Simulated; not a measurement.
# Ti2Sn2Be2, a composed functional: a self-consistent calculation at fixed positions

Program: an electronic-structure code (development build), plane waves with its own PAW datasets. The cell is a known structure type with other elements put in, at an estimated volume. It was generated, and needn't be a real material.

## Input

Lengths are in Å, energies in eV and positions fractional. Keys for the starting density, mixing and convergence are left out.

```yaml
crystal:
  lattice:
    - [3.761489, 0.0, 0.0]
    - [0.0, 3.761489, 0.0]
    - [0.0, 0.0, 7.17154]
  atoms:
    - { symbol: Ti, position: [0.75, 0.25, 0.0] }
    - { symbol: Ti, position: [0.25, 0.75, 0.0] }
    - { symbol: Sn, position: [0.25, 0.25, 0.225] }
    - { symbol: Sn, position: [0.75, 0.75, 0.775] }
    - { symbol: Be, position: [0.25, 0.25, 0.652] }
    - { symbol: Be, position: [0.75, 0.75, 0.348] }
kpoints:
  mp_grid: { grid: [5, 5, 3], shift: [0.0, 0.0, 0.0] }
magnetization:
  spin_polarized: false
scf:
  occupations: { method: fermi_dirac }
  lower_state_search: "off"
hamiltonian:
  pseudopotentials: { kind: paw }
  xc: { exchange: { rpw86: 0.19, slater: 0.81 }, correlation: lyp }
basis:
  ecutwfc: 420
```

## Result

- Free energy: -16793.3805 eV per cell, -2798.8967 eV per atom (its zero depends on the PAW datasets)
- Energy extrapolated to zero smearing: -16793.3090 eV per cell
- Valence electrons: 56
- k-points at the start of the run: 12
- Spin: not polarised

Electrons near each atom are the smooth valence density's integral over a sphere (radii in Å: Ti 1.40, Sn 1.40, Be 1.31). The spheres may overlap, only waves up to 11 Å⁻¹ are summed, and the values aren't ionic charges.

| Atom | Electrons |
|---|---|
| Ti 1 | 11.64 |
| Ti 2 | 11.64 |
| Sn 3 | 12.79 |
| Sn 4 | 12.79 |
| Be 5 | 1.36 |
| Be 6 | 1.36 |

Long-wave Fourier components of the smooth valence density, as its integral over the cell times exp(-iG·r), in electrons:

| h k l | d, Å | Re | Im |
|---|---|---|---|
| 0 0 1 | 7.171 | 23.8 | 0.00 |
| 0 0 2 | 3.586 | -1.56 | 0.00 |
| 0 1 1 | 3.331 | -16.5 | 0.00 |
| 0 1 -1 | 3.331 | 16.5 | 0.00 |
| 1 0 1 | 3.331 | -16.5 | 0.00 |
| 1 0 -1 | 3.331 | 16.5 | 0.00 |
| 1 1 0 | 2.660 | -1.94 | 0.00 |
| 1 -1 0 | 2.660 | 1.94 | 0.00 |
| 0 1 2 | 2.595 | -4.85 | 0.00 |
| 0 1 -2 | 2.595 | 4.85 | 0.00 |
| 1 0 2 | 2.595 | -4.85 | 0.00 |
| 1 0 -2 | 2.595 | 4.85 | 0.00 |
| 1 1 1 | 2.494 | 10.4 | 0.00 |
| 1 1 -1 | 2.494 | 10.4 | 0.00 |

This state isn't known to be the ground state.
